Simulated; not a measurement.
# Pt8Ti, r2SCANh: a self-consistent calculation at fixed positions

Program: an electronic-structure code (development build), plane waves with its own PAW datasets. The cell is strained, with displaced atoms. It was generated, and needn't be a real material.

## Input

Lengths are in Å, energies in eV and positions fractional. Keys for the starting density, mixing and convergence are left out.

```yaml
crystal:
  lattice:
    - [0.040968, -0.017248, 3.881114]
    - [4.176733, -4.257201, 2.002642]
    - [4.200863, 4.322298, -1.91526]
  atoms:
    - { symbol: Pt, position: [0.329941, 0.985779, 0.655859] }
    - { symbol: Pt, position: [0.346011, 0.327245, 0.978933] }
    - { symbol: Pt, position: [0.658499, 0.004413, 0.317613] }
    - { symbol: Pt, position: [0.695723, 0.652611, 0.009433] }
    - { symbol: Ti, position: [0.01782, 0.994878, 0.003163] }
    - { symbol: Pt, position: [0.026886, 0.30894, 0.342242] }
    - { symbol: Pt, position: [0.322678, 0.664235, 0.306862] }
    - { symbol: Pt, position: [0.973294, 0.681485, 0.679616] }
    - { symbol: Pt, position: [0.620747, 0.328914, 0.682186] }
kpoints:
  mp_grid: { grid: [4, 2, 2], shift: [0, 0, 0] }
magnetization:
  spin_polarized: false
scf:
  occupations: { method: fermi_dirac }
hamiltonian:
  pseudopotentials: { kind: paw }
  xc: r2scanh
basis:
  ecutwfc: 500
```

## Result

The hybrid ran on the mesh above. Its free energy and density were then corrected to a 5×3×3 mesh, by adding the change that an r2SCAN run showed between the two meshes.

- Free energy: -102789.7187 eV per cell, -11421.0799 eV per atom (its zero depends on the PAW datasets)
- Valence electrons: 156
- k-points at the start of the run: 12
- Spin: not polarised

Electrons near each atom are the smooth valence density's integral over a sphere (radii in Å: Pt 1.40, Ti 1.40). The spheres may overlap, only waves up to 11 Å⁻¹ are summed, and the values aren't ionic charges.

| Atom | Electrons |
|---|---|
| Pt 1 | 17.14 |
| Pt 2 | 17.22 |
| Pt 3 | 17.14 |
| Pt 4 | 17.18 |
| Ti 5 | 10.91 |
| Pt 6 | 17.08 |
| Pt 7 | 17.06 |
| Pt 8 | 17.08 |
| Pt 9 | 17.16 |

Long-wave Fourier components of the smooth valence density, as its integral over the cell times exp(-iG·r), in electrons:

| h k l | d, Å | Re | Im |
|---|---|---|---|
| 0 0 1 | 6.034 | -0.98 | 0.30 |
| 0 1 0 | 5.941 | -2.45 | -0.43 |
| 0 1 -1 | 4.281 | -9.26 | 3.60 |
| 0 1 1 | 4.188 | -7.26 | -0.59 |
| 1 1 0 | 3.550 | -5.53 | 3.95 |
| 1 1 -1 | 3.546 | 1.62 | 2.22 |
| 1 0 0 | 3.522 | -5.87 | -2.51 |
| 1 0 -1 | 3.493 | -1.98 | 4.91 |
| 0 0 2 | 3.017 | -9.62 | -0.16 |
| 0 2 0 | 2.970 | -7.37 | -0.85 |
| 1 2 -1 | 2.735 | -7.89 | -4.86 |
| 1 1 1 | 2.730 | -4.49 | 0.82 |
| 1 0 1 | 2.730 | -3.49 | 0.90 |
| 1 1 -2 | 2.726 | -4.60 | -4.68 |

This state isn't known to be the ground state.
